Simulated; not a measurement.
# CIRb3, a composed functional: a self-consistent calculation at fixed positions

Program: an electronic-structure code (development build), plane waves with its own PAW datasets. The cell is a known structure type with other elements put in, then strained and with its atoms displaced. It was generated, and needn't be a real material.

## Input

Lengths are in Å, energies in eV and positions fractional. Keys for the starting density, mixing and convergence are left out.

```yaml
crystal:
  lattice:
    - [5.563445, -0.026483, 0.187731]
    - [-0.026483, 5.548468, 0.092895]
    - [0.187731, 0.092895, 5.42281]
  atoms:
    - { symbol: C, position: [0.027074, 0.012526, 0.011452] }
    - { symbol: I, position: [0.487303, 0.489526, 0.511817] }
    - { symbol: Rb, position: [0.500834, 0.007125, 0.987892] }
    - { symbol: Rb, position: [0.997635, 0.508863, 0.004061] }
    - { symbol: Rb, position: [0.008179, 0.004938, 0.491056] }
kpoints:
  mp_grid: { grid: [2, 2, 3], shift: [0, 0, 0] }
magnetization:
  spin_polarized: false
scf:
  occupations: { method: fermi_dirac }
hamiltonian:
  pseudopotentials: { kind: paw }
  xc:
    exchange: pbe
    correlation: pbe
    exx: { coeff: 0.444, omega: 0.292 }
basis:
  ecutwfc: 420
```

## Result

The hybrid ran on the mesh above. Its free energy and density were then corrected to a 3×3×4 mesh, by adding the change that a PBE run showed between the two meshes.

- Free energy: -17583.8286 eV per cell, -3516.7657 eV per atom (its zero depends on the PAW datasets)
- Valence electrons: 48
- k-points at the start of the run: 8
- Spin: not polarised

Electrons near each atom are the smooth valence density's integral over a sphere (radii in Å: C 1.06, I 1.40, Rb 1.40). The spheres may overlap, only waves up to 11 Å⁻¹ are summed, and the values aren't ionic charges.

| Atom | Electrons |
|---|---|
| C 1 | 3.32 |
| I 2 | 15.15 |
| Rb 3 | 7.53 |
| Rb 4 | 7.54 |
| Rb 5 | 7.54 |

Long-wave Fourier components of the smooth valence density, as its integral over the cell times exp(-iG·r), in electrons:

| h k l | d, Å | Re | Im |
|---|---|---|---|
| 1 0 0 | 5.553 | -3.73 | -2.01 |
| 0 1 0 | 5.546 | -3.79 | -1.39 |
| 0 0 1 | 5.411 | -3.67 | 0.77 |
| 1 0 1 | 4.016 | 10.2 | -1.17 |
| 1 -1 0 | 3.946 | 10.1 | -0.83 |
| 0 1 1 | 3.941 | 10.1 | -0.07 |
| 1 1 0 | 3.902 | 9.79 | 1.08 |
| 0 1 -1 | 3.808 | 9.72 | 1.65 |
| 1 0 -1 | 3.749 | 9.75 | 2.76 |
| 1 1 1 | 3.280 | -22.4 | -1.28 |
| 1 -1 1 | 3.226 | -21.9 | -0.66 |
| 1 -1 -1 | 3.152 | -21.3 | -0.91 |
| 1 1 -1 | 3.062 | -20.5 | -1.48 |
| 2 0 0 | 2.777 | 22.5 | 0.42 |

This state isn't known to be the ground state.
